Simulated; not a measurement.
# GdH2, revPBE: a self-consistent calculation at fixed positions

Program: an electronic-structure code (development build), plane waves with its own PAW datasets. The cell is strained, with displaced atoms. It was generated, and needn't be a real material.

## Input

Lengths are in Å, energies in eV and positions fractional. Keys for the starting density, mixing and convergence are left out.

```yaml
crystal:
  lattice:
    - [0.021639, 2.684773, 2.677119]
    - [2.73675, -0.024715, 2.723473]
    - [2.737661, 2.732038, -0.025627]
  atoms:
    - { symbol: Gd, position: [0.032825, 0.992941, 0.008422] }
    - { symbol: H, position: [0.320475, 0.263317, 0.236992] }
    - { symbol: H, position: [0.730475, 0.797012, 0.632838] }
kpoints:
  mp_grid: { grid: [6, 6, 6], shift: [0.5, 0.0, 0.0] }
magnetization:
  spin_polarized: false
scf:
  occupations: { method: fermi_dirac, width: 0.1075 }
  lower_state_search: "off"
hamiltonian:
  pseudopotentials: { kind: paw }
  xc: revpbe
basis:
  ecutwfc: 420
```

## Result

- Free energy: -9366.2903 eV per cell, -3122.0968 eV per atom (its zero depends on the PAW datasets)
- Energy extrapolated to zero smearing: -9365.8661 eV per cell
- Valence electrons: 20
- k-points at the start of the run: 108
- Spin: not polarised

Electrons near each atom are the smooth valence density's integral over a sphere (radii in Å: Gd 1.40, H 0.66). The spheres may overlap, only waves up to 11 Å⁻¹ are summed, and the values aren't ionic charges.

| Atom | Electrons |
|---|---|
| Gd 1 | 15.85 |
| H 2 | 0.68 |
| H 3 | 0.70 |

Long-wave Fourier components of the smooth valence density, as the integral over the cell of the density times exp(-iG·r), in electrons:

| h k l | d, Å | Re | Im |
|---|---|---|---|
| 0 0 1 | 3.169 | 10.5 | -0.76 |
| 0 1 0 | 3.168 | 11.2 | 0.45 |
| 1 1 1 | 3.129 | 11.5 | -2.28 |
| 1 0 0 | 3.096 | 10.1 | -2.13 |
| 0 1 1 | 2.726 | 8.31 | -0.41 |
| 1 0 1 | 2.720 | 8.18 | -2.81 |
| 1 1 0 | 2.712 | 8.19 | -1.05 |
| 0 1 -1 | 1.947 | 7.07 | 0.12 |
| 1 1 2 | 1.934 | 6.67 | -1.38 |
| 1 2 1 | 1.930 | 7.07 | -1.18 |
| 1 -1 0 | 1.917 | 6.89 | -1.52 |
| 1 0 -1 | 1.915 | 6.90 | -1.45 |
| 2 1 1 | 1.896 | 6.22 | -2.56 |
| 1 0 2 | 1.655 | 4.85 | -1.10 |

This state isn't known to be the ground state. Spin polarisation was switched off, and a magnetic state may lie much lower.
